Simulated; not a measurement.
# Ni2Sb2, r2SCAN: a self-consistent calculation at fixed positions

Program: an electronic-structure code (development build), plane waves with its own PAW datasets. The cell is strained, with displaced atoms. It was generated, and needn't be a real material.

## Input

Lengths are in Å, energies in eV and positions fractional. Keys for the starting density, mixing and convergence are left out.

```yaml
crystal:
  lattice:
    - [4.015228, -0.019198, -0.030317]
    - [-2.02424, 3.464545, 0.025632]
    - [-0.039552, 0.015777, 5.181602]
  atoms:
    - { symbol: Ni, position: [0.984789, 0.99846, 0.992226] }
    - { symbol: Ni, position: [0.037314, 0.993739, 0.463469] }
    - { symbol: Sb, position: [0.357055, 0.717996, 0.218043] }
    - { symbol: Sb, position: [0.703296, 0.285615, 0.785432] }
kpoints:
  mp_grid: { grid: [5, 5, 4], shift: [0.5, 0.0, 0.0] }
magnetization:
  spin_polarized: false
scf:
  occupations: { method: fermi_dirac }
  lower_state_search: "off"
hamiltonian:
  pseudopotentials: { kind: paw }
  xc: r2scan
basis:
  ecutwfc: 500
```

## Result

- Free energy: -24688.8679 eV per cell, -6172.2170 eV per atom (its zero depends on the PAW datasets)
- Energy extrapolated to zero smearing: -24688.8303 eV per cell
- Valence electrons: 66
- k-points at the start of the run: 51
- Spin: not polarised

Electrons near each atom are the smooth valence density's integral over a sphere (radii in Å: Ni 1.38, Sb 1.40). The spheres may overlap, only waves up to 11 Å⁻¹ are summed, and the values aren't ionic charges.

| Atom | Electrons |
|---|---|
| Ni 1 | 18.13 |
| Ni 2 | 17.64 |
| Sb 3 | 13.25 |
| Sb 4 | 13.24 |

Long-wave Fourier components of the smooth valence density, as its integral over the cell times exp(-iG·r), in electrons:

| h k l | d, Å | Re | Im |
|---|---|---|---|
| 0 0 1 | 5.181 | 5.52 | -2.96 |
| 1 -1 0 | 3.486 | 13.6 | 0.02 |
| 1 0 0 | 3.457 | 19.6 | -0.25 |
| 0 1 0 | 3.455 | 24.9 | 0.76 |
| 1 -1 -1 | 2.914 | -11.7 | 9.31 |
| 1 0 -1 | 2.889 | 14.4 | 4.35 |
| 0 1 1 | 2.882 | 16.1 | -3.15 |
| 1 -1 1 | 2.871 | 7.68 | 0.95 |
| 0 1 -1 | 2.866 | -16.8 | 2.01 |
| 1 0 1 | 2.862 | -16.2 | 5.27 |
| 0 0 2 | 2.591 | 9.70 | 7.19 |
| 1 -1 -2 | 2.095 | 24.2 | -8.23 |
| 1 0 -2 | 2.083 | 28.7 | -8.59 |
| 0 1 2 | 2.079 | 27.6 | 6.11 |

This state isn't known to be the ground state.
